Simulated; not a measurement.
# ReO6MgSr2, r2SCAN: a self-consistent calculation at fixed positions

Program: an electronic-structure code (development build), plane waves with its own PAW datasets. The cell is strained, with displaced atoms. It was generated, and needn't be a real material.

## Input

Lengths are in Å, energies in eV and positions fractional. Keys for the starting density, mixing and convergence are left out.

```yaml
crystal:
  lattice:
    - [-0.024165, 5.554055, 0.003361]
    - [5.541742, -0.024165, 0.006845]
    - [2.75392, 2.762555, -3.909756]
  atoms:
    - { symbol: Re, position: [0.000327, 0.986999, 0.005359] }
    - { symbol: O, position: [0.215379, 0.254712, 0.995937] }
    - { symbol: O, position: [0.264736, 0.774978, 0.968379] }
    - { symbol: O, position: [0.739877, 0.741043, 0.010435] }
    - { symbol: O, position: [0.769304, 0.264292, 0.973851] }
    - { symbol: Mg, position: [0.474885, 0.491265, 0.013865] }
    - { symbol: O, position: [0.236506, 0.257123, 0.503895] }
    - { symbol: O, position: [0.732958, 0.754491, 0.501972] }
    - { symbol: Sr, position: [0.728745, 0.212665, 0.525459] }
    - { symbol: Sr, position: [0.249448, 0.745415, 0.507056] }
kpoints:
  mp_grid: { grid: [4, 4, 5], shift: [0.5, 0.5, 0.5] }
magnetization:
  spin_polarized: false
scf:
  occupations: { method: gaussian, width: 0.04 }
  lower_state_search: "off"
hamiltonian:
  pseudopotentials: { kind: paw }
  xc: r2scan
basis:
  ecutwfc: 500
```

## Result

- Free energy: -23339.7408 eV per cell, -2333.9741 eV per atom (its zero depends on the PAW datasets)
- Energy extrapolated to zero smearing: -23339.7385 eV per cell
- Valence electrons: 81
- k-points at the start of the run: 40
- Spin: not polarised

Electrons near each atom are the smooth valence density's integral over a sphere (radii in Å: Re 1.40, O 0.95, Mg 1.40, Sr 1.40). The spheres may overlap, only waves up to 11 Å⁻¹ are summed, and the values aren't ionic charges.

| Atom | Electrons |
|---|---|
| Re 1 | 14.59 |
| O 2 | 5.83 |
| O 3 | 5.82 |
| O 4 | 5.76 |
| O 5 | 5.74 |
| Mg 6 | 10.26 |
| O 7 | 5.78 |
| O 8 | 5.77 |
| Sr 9 | 8.06 |
| Sr 10 | 8.04 |

Long-wave Fourier components of the smooth valence density, as its integral over the cell times exp(-iG·r), in electrons:

| h k l | d, Å | Re | Im |
|---|---|---|---|
| 1 0 0 | 4.533 | 2.73 | -1.21 |
| 0 1 0 | 4.529 | 3.79 | 0.50 |
| 1 0 1 | 4.527 | 4.58 | -0.66 |
| 0 1 1 | 4.518 | 2.38 | 0.76 |
| 1 -1 0 | 3.940 | 15.9 | 3.25 |
| 0 0 1 | 3.915 | 16.0 | 2.07 |
| 1 1 1 | 3.906 | 16.3 | -1.19 |
| 1 -1 1 | 2.778 | 13.9 | -3.94 |
| 2 0 1 | 2.777 | 14.1 | 1.15 |
| 1 -1 -1 | 2.776 | 13.9 | 2.65 |
| 0 2 1 | 2.771 | 13.7 | 2.17 |
| 1 1 0 | 2.769 | 13.4 | -0.10 |
| 1 1 2 | 2.761 | 13.9 | 0.28 |
| 2 -1 1 | 2.374 | 1.20 | -1.46 |

This state isn't known to be the ground state.
